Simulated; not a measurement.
# ZnBr2, PBE with spin-orbit coupling: a self-consistent calculation at fixed positions

Program: an electronic-structure code (development build), plane waves with its own PAW datasets. The cell is strained, with displaced atoms. It was generated, and needn't be a real material.

## Input

Lengths are in Å, energies in eV and positions fractional. Keys for the starting density, mixing and convergence are left out.

```yaml
crystal:
  lattice:
    - [3.940312, 0.012483, 0.063689]
    - [-1.959345, 3.286935, -0.023808]
    - [0.094229, -2.180667, 6.13184]
  atoms:
    - { symbol: Zn, position: [0.966407, 0.998858, 0.009988] }
    - { symbol: Br, position: [0.2735, 0.541579, 0.771625] }
    - { symbol: Br, position: [0.78172, 0.53217, 0.234751] }
kpoints:
  mp_grid: { grid: [5, 6, 3], shift: [0.5, 0.5, 0.5] }
magnetization:
  noncollinear: true
  spin_orbit: true
scf:
  occupations: { method: fermi_dirac, width: 0.0351 }
hamiltonian:
  pseudopotentials: { kind: paw_fr }
  xc: pbe
basis:
  ecutwfc: 420
```

## Result

- Free energy: -8888.5429 eV per cell, -2962.8476 eV per atom (its zero depends on the PAW datasets)
- Energy extrapolated to zero smearing: -8888.5429 eV per cell
- Valence electrons: 26
- k-points at the start of the run: 45
- Spin: spinor wavefunctions, with every site's spin moment under 0.01 μB

Electrons near each atom are the smooth valence density's integral over a sphere (radii in Å: Zn 1.40, Br 1.40). The spheres may overlap, only waves up to 11 Å⁻¹ are summed, and the values aren't ionic charges.

| Atom | Electrons |
|---|---|
| Zn 1 | 11.06 |
| Br 2 | 6.09 |
| Br 3 | 6.11 |

Long-wave Fourier components of the smooth valence density, as its integral over the cell times exp(-iG·r), in electrons:

| h k l | d, Å | Re | Im |
|---|---|---|---|
| 0 0 1 | 6.135 | 12.0 | -0.68 |
| 1 0 0 | 3.352 | 8.80 | 1.81 |
| 1 -1 0 | 3.301 | 8.20 | 1.75 |
| 0 1 -1 | 3.239 | 8.09 | 0.72 |
| 1 -1 1 | 3.192 | 2.17 | 0.98 |
| 1 0 -1 | 3.150 | 2.17 | 3.30 |
| 0 1 0 | 3.105 | 2.59 | 1.48 |
| 0 0 2 | 3.067 | 2.71 | -0.84 |
| 1 0 1 | 2.770 | 12.6 | 0.27 |
| 1 -1 -1 | 2.687 | 12.0 | 2.43 |
| 0 1 -2 | 2.672 | 12.1 | 0.22 |
| 1 -1 2 | 2.518 | 6.80 | 0.59 |
| 0 1 1 | 2.460 | 6.89 | -0.25 |
| 1 0 -2 | 2.456 | 6.04 | 2.62 |

This state isn't known to be the ground state.
